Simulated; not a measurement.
# Hf2Ta, PBE with spin-orbit coupling: a self-consistent calculation at fixed positions

Program: an electronic-structure code (development build), plane waves with its own PAW datasets. The cell is a known structure type with other elements put in, then strained and with its atoms displaced. It was generated, and needn't be a real material.

## Input

Lengths are in Å, energies in eV and positions fractional. Keys for the starting density, mixing and convergence are left out.

```yaml
crystal:
  lattice:
    - [0.020613, 3.240859, -0.011379]
    - [3.190215, 0.020613, -0.034987]
    - [1.668253, 1.651173, -5.794818]
  atoms:
    - { symbol: Hf, position: [0.305656, 0.335272, 0.354436] }
    - { symbol: Hf, position: [0.645965, 0.624634, 0.688977] }
    - { symbol: Ta, position: [0.029109, 0.949703, 0.994917] }
kpoints:
  mp_grid: { grid: [6, 6, 3], shift: [0.5, 0.0, 0.0] }
magnetization:
  noncollinear: true
  spin_orbit: true
scf:
  occupations: { method: gaussian, width: 0.2412 }
hamiltonian:
  pseudopotentials: { kind: paw_fr }
  xc: pbe
basis:
  ecutwfc: 420
```

## Result

- Free energy: -41433.9428 eV per cell, -13811.3143 eV per atom (its zero depends on the PAW datasets)
- Energy extrapolated to zero smearing: -41433.8662 eV per cell
- Valence electrons: 65
- k-points at the start of the run: 54
- Spin: spinor wavefunctions, with every site's spin moment under 0.01 μB

Electrons near each atom are the smooth valence density's integral over a sphere (radii in Å: Hf 1.40, Ta 1.40). The spheres may overlap, only waves up to 11 Å⁻¹ are summed, and the values aren't ionic charges.

| Atom | Electrons |
|---|---|
| Hf 1 | 24.14 |
| Hf 2 | 24.30 |
| Ta 3 | 11.25 |

Long-wave Fourier components of the smooth valence density, as its integral over the cell times exp(-iG·r), in electrons:

| h k l | d, Å | Re | Im |
|---|---|---|---|
| 0 0 1 | 5.771 | -12.0 | 3.47 |
| 1 0 1 | 3.126 | -11.9 | -1.36 |
| 1 0 0 | 3.114 | -10.2 | -3.85 |
| 0 1 1 | 3.092 | -7.09 | 2.46 |
| 0 1 0 | 3.057 | -15.1 | -0.62 |
| 0 0 2 | 2.885 | -10.3 | 5.03 |
| 1 0 2 | 2.487 | 34.9 | -4.23 |
| 0 1 2 | 2.482 | 34.2 | -2.49 |
| 1 0 -1 | 2.470 | 33.6 | 7.45 |
| 0 1 -1 | 2.429 | 32.9 | 8.95 |
| 1 1 1 | 2.288 | 31.8 | 4.64 |
| 1 -1 0 | 2.259 | 31.0 | -1.36 |
| 1 1 2 | 2.142 | -11.6 | 0.69 |
| 1 1 0 | 2.112 | -6.05 | -2.30 |

This state isn't known to be the ground state.
